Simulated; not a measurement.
# Mg2In4S8, BLYP: a self-consistent calculation at fixed positions

Program: an electronic-structure code (development build), plane waves with its own PAW datasets. The cell is strained, with displaced atoms. It was generated, and needn't be a real material.

## Input

Lengths are in Å, energies in eV and positions fractional. Keys for the starting density, mixing and convergence are left out.

```yaml
crystal:
  lattice:
    - [-0.128823, 5.377484, 5.196308]
    - [5.162504, -0.241258, 5.308744]
    - [5.015134, 5.342549, -0.093888]
  atoms:
    - { symbol: Mg, position: [0.990035, 0.997317, 0.007184] }
    - { symbol: Mg, position: [0.256725, 0.251275, 0.247261] }
    - { symbol: In, position: [0.62725, 0.625356, 0.630305] }
    - { symbol: In, position: [0.132674, 0.628567, 0.610929] }
    - { symbol: In, position: [0.626012, 0.624293, 0.119449] }
    - { symbol: In, position: [0.615061, 0.13008, 0.630868] }
    - { symbol: S, position: [0.384807, 0.386956, 0.385796] }
    - { symbol: S, position: [0.407157, 0.865886, 0.867448] }
    - { symbol: S, position: [0.387002, 0.396705, 0.829101] }
    - { symbol: S, position: [0.865661, 0.40415, 0.867424] }
    - { symbol: S, position: [0.855333, 0.380306, 0.382554] }
    - { symbol: S, position: [0.863718, 0.851759, 0.870902] }
    - { symbol: S, position: [0.380556, 0.856858, 0.378591] }
    - { symbol: S, position: [0.867301, 0.860946, 0.401653] }
kpoints:
  mp_grid: { grid: [3, 3, 3], shift: [0.5, 0.0, 0.0] }
magnetization:
  spin_polarized: false
scf:
  occupations: { method: fermi_dirac }
  lower_state_search: "off"
hamiltonian:
  pseudopotentials: { kind: paw }
  xc: blyp
basis:
  ecutwfc: 420
```

## Result

- Free energy: -33571.5811 eV per cell, -2397.9701 eV per atom (its zero depends on the PAW datasets)
- Energy extrapolated to zero smearing: -33571.5811 eV per cell
- Valence electrons: 120
- k-points at the start of the run: 14
- Spin: not polarised

Electrons near each atom are the smooth valence density's integral over a sphere (radii in Å: Mg 1.40, In 1.40, S 1.32). The spheres may overlap, only waves up to 11 Å⁻¹ are summed, and the values aren't ionic charges.

| Atom | Electrons |
|---|---|
| Mg 1 | 9.00 |
| Mg 2 | 9.02 |
| In 3 | 11.59 |
| In 4 | 11.60 |
| In 5 | 11.61 |
| In 6 | 11.54 |
| S 7 | 5.52 |
| S 8 | 5.49 |
| S 9 | 5.51 |
| S 10 | 5.47 |
| S 11 | 5.44 |
| S 12 | 5.50 |
| S 13 | 5.45 |
| S 14 | 5.47 |

Long-wave Fourier components of the smooth valence density, as its integral over the cell times exp(-iG·r), in electrons:

| h k l | d, Å | Re | Im |
|---|---|---|---|
| 0 1 0 | 6.315 | -9.97 | 9.93 |
| 1 0 0 | 6.146 | -10.2 | 9.09 |
| 0 0 1 | 6.086 | -9.06 | 8.83 |
| 1 1 1 | 5.951 | -8.56 | -9.97 |
| 1 0 1 | 5.472 | -0.97 | 0.48 |
| 1 1 0 | 5.297 | -0.28 | 0.85 |
| 0 1 1 | 5.148 | 0.50 | -0.32 |
| 0 1 -1 | 3.880 | 16.0 | 1.29 |
| 1 -1 0 | 3.850 | 15.8 | -0.85 |
| 2 1 1 | 3.735 | 15.8 | 2.14 |
| 1 2 1 | 3.696 | 15.9 | 0.99 |
| 1 0 -1 | 3.688 | 15.8 | 3.97 |
| 1 1 2 | 3.656 | 15.8 | -0.26 |
| 1 -1 1 | 3.357 | 19.1 | -17.0 |

This state isn't known to be the ground state.
